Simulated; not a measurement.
# Rb4K2F12V2, BLYP: a self-consistent calculation at fixed positions

Program: an electronic-structure code (development build), plane waves with its own PAW datasets. The cell is disordered. It was generated, and needn't be a real material.

## Input

Lengths are in Å, energies in eV and positions fractional. Keys for the starting density, mixing and convergence are left out.

```yaml
crystal:
  lattice:
    - [6.465155, 1.053647, -0.312782]
    - [-0.240257, 7.58758, 0.086566]
    - [1.399534, 0.024377, 7.761104]
  atoms:
    - { symbol: Rb, position: [0.086551, 0.591188, 0.920368] }
    - { symbol: Rb, position: [0.937851, 0.068756, 0.055595] }
    - { symbol: Rb, position: [0.244842, 0.295274, 0.334995] }
    - { symbol: Rb, position: [0.748392, 0.459023, 0.608107] }
    - { symbol: K, position: [0.446081, 0.183275, 0.892019] }
    - { symbol: K, position: [0.552788, 0.893283, 0.456826] }
    - { symbol: F, position: [0.103469, 0.273089, 0.75858] }
    - { symbol: F, position: [0.61324, 0.427805, 0.299224] }
    - { symbol: F, position: [0.334739, 0.985867, 0.151879] }
    - { symbol: F, position: [0.889934, 0.138868, 0.45641] }
    - { symbol: F, position: [0.964937, 0.893723, 0.728863] }
    - { symbol: F, position: [0.713912, 0.472871, 0.027824] }
    - { symbol: F, position: [0.209321, 0.940105, 0.668303] }
    - { symbol: F, position: [0.94628, 0.925665, 0.387212] }
    - { symbol: F, position: [0.747844, 0.797534, 0.718162] }
    - { symbol: F, position: [0.750853, 0.055304, 0.662467] }
    - { symbol: F, position: [0.278547, 0.720637, 0.169259] }
    - { symbol: F, position: [0.305262, 0.866677, 0.953519] }
    - { symbol: V, position: [0.607772, 0.77195, 0.062465] }
    - { symbol: V, position: [0.142113, 0.698468, 0.509246] }
kpoints:
  mp_grid: { grid: [3, 3, 3], shift: [0.5, 0.0, 0.5] }
magnetization:
  spin_polarized: false
scf:
  occupations: { method: fermi_dirac }
  lower_state_search: "off"
hamiltonian:
  pseudopotentials: { kind: paw }
  xc: blyp
basis:
  ecutwfc: 420
```

## Result

- Free energy: -31762.5657 eV per cell, -1588.1283 eV per atom (its zero depends on the PAW datasets)
- Energy extrapolated to zero smearing: -31762.0899 eV per cell
- Valence electrons: 164
- k-points at the start of the run: 14
- Spin: not polarised

Electrons near each atom are the smooth valence density's integral over a sphere (radii in Å: Rb 1.40, K 1.40, F 0.96, V 1.40). The spheres may overlap, only waves up to 11 Å⁻¹ are summed, and the values aren't ionic charges.

| Atom | Electrons |
|---|---|
| Rb 1 | 7.50 |
| Rb 2 | 7.46 |
| Rb 3 | 7.46 |
| Rb 4 | 7.48 |
| K 5 | 7.86 |
| K 6 | 7.87 |
| F 7 | 6.64 |
| F 8 | 6.63 |
| F 9 | 6.69 |
| F 10 | 6.61 |
| F 11 | 6.61 |
| F 12 | 6.62 |
| F 13 | 6.59 |
| F 14 | 6.61 |
| F 15 | 6.64 |
| F 16 | 6.64 |
| F 17 | 6.63 |
| F 18 | 6.68 |
| V 19 | 11.50 |
| V 20 | 11.52 |

Long-wave Fourier components of the smooth valence density, as its integral over the cell times exp(-iG·r), in electrons:

| h k l | d, Å | Re | Im |
|---|---|---|---|
| 0 0 1 | 7.821 | -0.37 | 6.76 |
| 0 1 0 | 7.528 | 25.1 | 22.1 |
| 1 0 0 | 6.449 | 8.47 | 0.33 |
| 0 1 -1 | 5.446 | -4.82 | -3.79 |
| 0 1 1 | 5.402 | -4.31 | 11.7 |
| 1 0 1 | 5.323 | -24.9 | 10.4 |
| 1 1 0 | 5.243 | 11.7 | -7.83 |
| 1 0 -1 | 4.689 | -11.4 | -24.0 |
| 1 -1 0 | 4.613 | -0.87 | -3.20 |
| 1 1 1 | 4.569 | -21.7 | -29.7 |
| 1 1 -1 | 4.168 | -1.76 | -8.38 |
| 1 -1 1 | 4.153 | 1.66 | -5.23 |
| 0 0 2 | 3.910 | 11.5 | -8.86 |
| 1 -1 -1 | 3.815 | -5.61 | -5.84 |

This state isn't known to be the ground state.
